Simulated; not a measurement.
# S6Ga4, ωPBEh: a self-consistent calculation at fixed positions

Program: an electronic-structure code (development build), plane waves with its own PAW datasets. The cell is a known structure type with other elements put in, then strained and with its atoms displaced. It was generated, and needn't be a real material.

## Input

Lengths are in Å, energies in eV and positions fractional. Keys for the starting density, mixing and convergence are left out.

```yaml
crystal:
  lattice:
    - [0.110852, 6.44392, 0.062564]
    - [5.692596, -3.125768, -0.133515]
    - [3.831193, 0.00401, -6.216532]
  atoms:
    - { symbol: S, position: [0.791116, 0.332836, 0.00957] }
    - { symbol: S, position: [0.588325, 0.340195, 0.488149] }
    - { symbol: S, position: [0.082012, 0.007296, 0.022613] }
    - { symbol: S, position: [0.9027, 0.950923, 0.511679] }
    - { symbol: S, position: [0.43019, 0.632376, 0.009849] }
    - { symbol: S, position: [0.263572, 0.66564, 0.515776] }
    - { symbol: Ga, position: [0.459749, 0.068618, 0.874272] }
    - { symbol: Ga, position: [0.606419, 0.091713, 0.387601] }
    - { symbol: Ga, position: [0.139817, 0.434639, 0.871107] }
    - { symbol: Ga, position: [0.291623, 0.430867, 0.356539] }
kpoints:
  mp_grid: { grid: [2, 2, 2], shift: [0, 0, 0] }
magnetization:
  spin_polarized: false
scf:
  occupations: { method: fermi_dirac, width: 0.0167 }
hamiltonian:
  pseudopotentials: { kind: paw }
  xc: wpbeh
basis:
  ecutwfc: 420
```

## Result

The hybrid ran on the mesh above. Its free energy and density were then corrected to a 4×4×3 mesh, by adding the change that a PBE run showed between the two meshes.

- Free energy: -20558.4593 eV per cell, -2055.8459 eV per atom (its zero depends on the PAW datasets)
- Valence electrons: 88
- k-points at the start of the run: 8
- Spin: not polarised

Electrons near each atom are the smooth valence density's integral over a sphere (radii in Å: S 1.32, Ga 1.40). The spheres may overlap, only waves up to 11 Å⁻¹ are summed, and the values aren't ionic charges.

| Atom | Electrons |
|---|---|
| S 1 | 5.45 |
| S 2 | 5.49 |
| S 3 | 5.26 |
| S 4 | 5.16 |
| S 5 | 5.46 |
| S 6 | 5.47 |
| Ga 7 | 11.87 |
| Ga 8 | 12.29 |
| Ga 9 | 12.60 |
| Ga 10 | 12.15 |

Long-wave Fourier components of the smooth valence density, as its integral over the cell times exp(-iG·r), in electrons:

| h k l | d, Å | Re | Im |
|---|---|---|---|
| 0 0 1 | 6.146 | 0.12 | -0.79 |
| 0 1 1 | 5.514 | -3.25 | 0.39 |
| 1 0 0 | 5.461 | -14.5 | -14.5 |
| 1 -1 0 | 5.266 | -13.6 | 13.8 |
| 0 1 0 | 4.837 | -1.66 | -18.7 |
| 1 0 1 | 4.830 | 11.4 | -1.21 |
| 1 -1 -1 | 4.803 | -7.54 | 4.88 |
| 0 1 2 | 3.628 | 21.1 | -0.70 |
| 1 0 -1 | 3.600 | 2.29 | -10.7 |
| 1 -1 1 | 3.498 | 0.03 | -8.14 |
| 1 1 1 | 3.342 | -0.72 | -28.8 |
| 1 -2 -1 | 3.244 | -0.36 | -23.3 |
| 2 -1 0 | 3.220 | 30.2 | -0.13 |
| 1 -1 -2 | 3.107 | 7.95 | 11.7 |

This state isn't known to be the ground state.
